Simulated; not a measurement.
# Ta2Tb2Ti2, HSE06: a self-consistent calculation at fixed positions

Program: an electronic-structure code (development build), plane waves with its own PAW datasets. The cell is a known structure type with other elements put in, then strained and with its atoms displaced. It was generated, and needn't be a real material.

## Input

Lengths are in Å, energies in eV and positions fractional. Keys for the starting density, mixing and convergence are left out.

```yaml
crystal:
  lattice:
    - [4.162757, 0.002086, -0.000555]
    - [0.002086, 4.194181, 0.009572]
    - [-0.00105, 0.018095, 7.869078]
  atoms:
    - { symbol: Ta, position: [0.21618, 0.260698, 0.24538] }
    - { symbol: Ta, position: [0.76849, 0.735985, 0.766076] }
    - { symbol: Tb, position: [0.210629, 0.258533, 0.645223], spin: 6.0 }
    - { symbol: Tb, position: [0.735679, 0.748603, 0.342784], spin: 6.0 }
    - { symbol: Ti, position: [0.731676, 0.248955, 0.012088], spin: 1.0 }
    - { symbol: Ti, position: [0.238218, 0.742449, 0.002607], spin: 1.0 }
kpoints:
  mp_grid: { grid: [3, 3, 1], shift: [0, 0, 0] }
magnetization:
  spin_polarized: true
scf:
  occupations: { method: fermi_dirac }
hamiltonian:
  pseudopotentials: { kind: paw }
  xc: hse06
basis:
  ecutwfc: 420
```

## Result

The hybrid ran on the mesh above. Its density was then corrected to a 4×4×3 mesh, by adding the change that a PBE run showed between the two meshes.

- Free energy: -44751.4226 eV per cell, -7458.5704 eV per atom (its zero depends on the PAW datasets)
- Energy extrapolated to zero smearing: -44751.3657 eV per cell
- Valence electrons: 88
- k-points at the start of the run: 5
- Spin: collinear
- Total spin moment of the cell: about 13.6 μB

Electrons near each atom are the smooth valence density's integral over a sphere (radii in Å: Ta 1.40, Tb 1.40, Ti 1.40). The spheres may overlap, only waves up to 11 Å⁻¹ are summed, and the values aren't ionic charges. The spin moments are the program's own, from other spheres that don't overlap.

| Atom | Electrons | Spin moment, μB |
|---|---|---|
| Ta 1 | 11.27 | 0.40 |
| Ta 2 | 11.22 | 0.68 |
| Tb 3 | 16.76 | 6.24 |
| Tb 4 | 16.78 | 6.20 |
| Ti 5 | 10.90 | -0.75 |
| Ti 6 | 10.87 | 0.17 |

Long-wave Fourier components of the smooth valence density, as its integral over the cell times exp(-iG·r), in electrons:

| h k l | d, Å | Re | Im |
|---|---|---|---|
| 0 0 1 | 7.869 | 3.40 | -1.85 |
| 0 1 0 | 4.194 | -2.69 | -0.05 |
| 1 0 0 | 4.163 | 4.80 | 0.52 |
| 0 0 2 | 3.934 | -8.48 | -1.06 |
| 0 1 1 | 3.708 | 4.97 | 0.75 |
| 0 1 -1 | 3.694 | -4.90 | 2.00 |
| 1 0 -1 | 3.680 | -7.29 | -1.73 |
| 1 0 1 | 3.679 | 4.31 | 4.02 |
| 1 1 0 | 2.956 | -20.8 | -2.28 |
| 1 -1 0 | 2.953 | 20.1 | 3.75 |
| 0 1 2 | 2.876 | -22.6 | -0.98 |
| 0 1 -2 | 2.863 | 24.2 | -1.77 |
| 1 0 -2 | 2.860 | 18.8 | 1.64 |
| 1 0 2 | 2.859 | -23.9 | -5.07 |

This state isn't known to be the ground state. A hybrid can settle in a wrong state on a partly filled d or f shell, so these values are doubtful.
